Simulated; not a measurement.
# Pd2Mn2, PBEsol with spin-orbit coupling: a self-consistent calculation at fixed positions

Program: an electronic-structure code (development build), plane waves with its own PAW datasets. The cell is a known structure type with other elements put in, at an estimated volume, with no exact symmetry. It was generated, and needn't be a real material.

## Input

Lengths are in Å, energies in eV and positions fractional. Keys for the starting density, mixing and convergence are left out.

```yaml
crystal:
  lattice:
    - [6.360912, 0.048238, -0.043782]
    - [0.024119, 3.145038, 0.018004]
    - [-0.021891, 0.018004, 3.162108]
  atoms:
    - { symbol: Pd, position: [0.249012, 0.522448, 0.466742] }
    - { symbol: Mn, position: [0.012074, 0.000702, 0.9982], spin: 3.74, spin_axis: [0.0, 0.0, 1.0] }
    - { symbol: Pd, position: [0.749012, 0.522448, 0.466742] }
    - { symbol: Mn, position: [0.512074, 0.000702, 0.9982], spin: 3.74, spin_axis: [0.86603, 0.0, 0.5] }
kpoints:
  mp_grid: { grid: [3, 6, 6], shift: [0.5, 0.5, 0.0] }
magnetization:
  noncollinear: true
  spin_orbit: true
scf:
  occupations: { method: fermi_dirac }
hamiltonian:
  pseudopotentials: { kind: paw_fr }
  xc: pbesol
basis:
  ecutwfc: 420
```

## Result

The moments were held by a constraint that the input above leaves out: spin_locking {"lock_directions": true}.

- Free energy: -21555.1637 eV per cell, -5388.7909 eV per atom (its zero depends on the PAW datasets)
- Energy extrapolated to zero smearing: -21555.1293 eV per cell
- Valence electrons: 66
- k-points at the start of the run: 108
- Spin: spinor wavefunctions
- Total spin moment of the cell: about (3.9, 0.0, 6.7) μB

Electrons near each atom are the smooth valence density's integral over a sphere (radii in Å: Pd 1.40, Mn 1.40). The spheres may overlap, only waves up to 11 Å⁻¹ are summed, and the values aren't ionic charges. The spin moments are the program's own, under a smooth weight round each atom that overlaps its neighbours', so an atom can show some of a neighbour's spin and they needn't add up to the total.

| Atom | Electrons | Spin moment (x, y, z), μB |
|---|---|---|
| Pd 1 | 17.30 | 0.14, 0.00, 0.29 |
| Mn 2 | 14.17 | 0.00, 0.00, 3.72 |
| Pd 3 | 17.30 | 0.19, 0.00, 0.26 |
| Mn 4 | 14.17 | 3.22, 0.00, 1.86 |

Long-wave Fourier components of the smooth valence density, as its integral over the cell times exp(-iG·r), in electrons:

| h k l | d, Å | Re | Im |
|---|---|---|---|
| 2 0 0 | 3.180 | -3.20 | -3.56 |
| 0 0 1 | 3.162 | -2.37 | -4.81 |
| 0 1 0 | 3.145 | -2.65 | 3.32 |
| 2 0 -1 | 2.258 | 33.6 | -6.12 |
| 2 1 0 | 2.253 | 33.8 | -4.83 |
| 0 1 1 | 2.243 | 33.9 | 1.28 |
| 2 0 1 | 2.227 | 33.1 | 1.43 |
| 2 -1 0 | 2.219 | 33.2 | 0.18 |
| 0 1 -1 | 2.217 | 32.5 | -6.08 |
| 2 1 -1 | 1.836 | 1.48 | 1.95 |
| 2 1 1 | 1.834 | 0.86 | -3.00 |
| 2 -1 -1 | 1.832 | 0.81 | -1.46 |
| 2 -1 1 | 1.801 | 1.75 | -6.19 |
| 4 0 0 | 1.590 | 20.6 | -3.18 |
